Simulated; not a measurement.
# Si2Al2Ru3, revPBE with spin-orbit coupling: a self-consistent calculation at fixed positions

Program: an electronic-structure code (development build), plane waves with its own PAW datasets. The cell is a known structure type with other elements put in, at an estimated volume. It was generated, and needn't be a real material.

## Input

Lengths are in Å, energies in eV and positions fractional. Keys for the starting density, mixing and convergence are left out.

```yaml
crystal:
  lattice:
    - [0.0, 0.0, 4.205426]
    - [3.547375, 0.0, 0.0]
    - [1.773687, 8.27619, -2.102713]
  atoms:
    - { symbol: Si, position: [0.361, 0.639, 0.722] }
    - { symbol: Si, position: [0.639, 0.361, 0.278] }
    - { symbol: Al, position: [0.434, 0.066, 0.868] }
    - { symbol: Al, position: [0.566, 0.934, 0.132] }
    - { symbol: Ru, position: [0.0, 0.5, 0.0] }
    - { symbol: Ru, position: [0.185, 0.815, 0.37] }
    - { symbol: Ru, position: [0.815, 0.185, 0.63] }
kpoints:
  mp_grid: { grid: [5, 5, 2], shift: [0.0, 0.0, 0.5] }
magnetization:
  noncollinear: true
  spin_orbit: true
scf:
  occupations: { method: gaussian, width: 0.0107 }
hamiltonian:
  pseudopotentials: { kind: paw_fr }
  xc: revpbe
basis:
  ecutwfc: 420
```

## Result

- Free energy: -20004.7804 eV per cell, -2857.8258 eV per atom (its zero depends on the PAW datasets)
- Energy extrapolated to zero smearing: -20004.7800 eV per cell
- Valence electrons: 62
- k-points at the start of the run: 25
- Spin: spinor wavefunctions, with every site's spin moment under 0.01 μB

Electrons near each atom are the smooth valence density's integral over a sphere (radii in Å: Si 1.40, Al 1.40, Ru 1.40). The spheres may overlap, only waves up to 11 Å⁻¹ are summed, and the values aren't ionic charges.

| Atom | Electrons |
|---|---|
| Si 1 | 3.52 |
| Si 2 | 3.52 |
| Al 3 | 2.80 |
| Al 4 | 2.80 |
| Ru 5 | 14.72 |
| Ru 6 | 14.68 |
| Ru 7 | 14.68 |

Long-wave Fourier components of the smooth valence density, as its integral over the cell times exp(-iG·r), in electrons:

| h k l | d, Å | Re | Im |
|---|---|---|---|
| 0 0 1 | 8.276 | -3.40 | 0.00 |
| 0 0 2 | 4.138 | 6.49 | 0.00 |
| 1 0 0 | 4.076 | 16.7 | 0.00 |
| 1 0 -1 | 4.076 | 16.7 | 0.00 |
| 0 1 1 | 3.469 | -2.58 | 0.00 |
| 0 1 0 | 3.469 | -2.58 | 0.00 |
| 1 0 1 | 3.345 | -7.36 | 0.00 |
| 1 0 -2 | 3.345 | -7.36 | 0.00 |
| 0 1 2 | 2.984 | -25.6 | 0.00 |
| 0 1 -1 | 2.984 | -25.6 | 0.00 |
| 0 0 3 | 2.759 | 22.8 | 0.00 |
| 1 -1 -1 | 2.712 | 9.54 | 0.00 |
| 1 1 0 | 2.712 | 9.53 | 0.00 |
| 1 0 2 | 2.601 | 23.9 | 0.00 |

A later search on this cell and these settings reached a lower state, so the state above isn't the ground state.
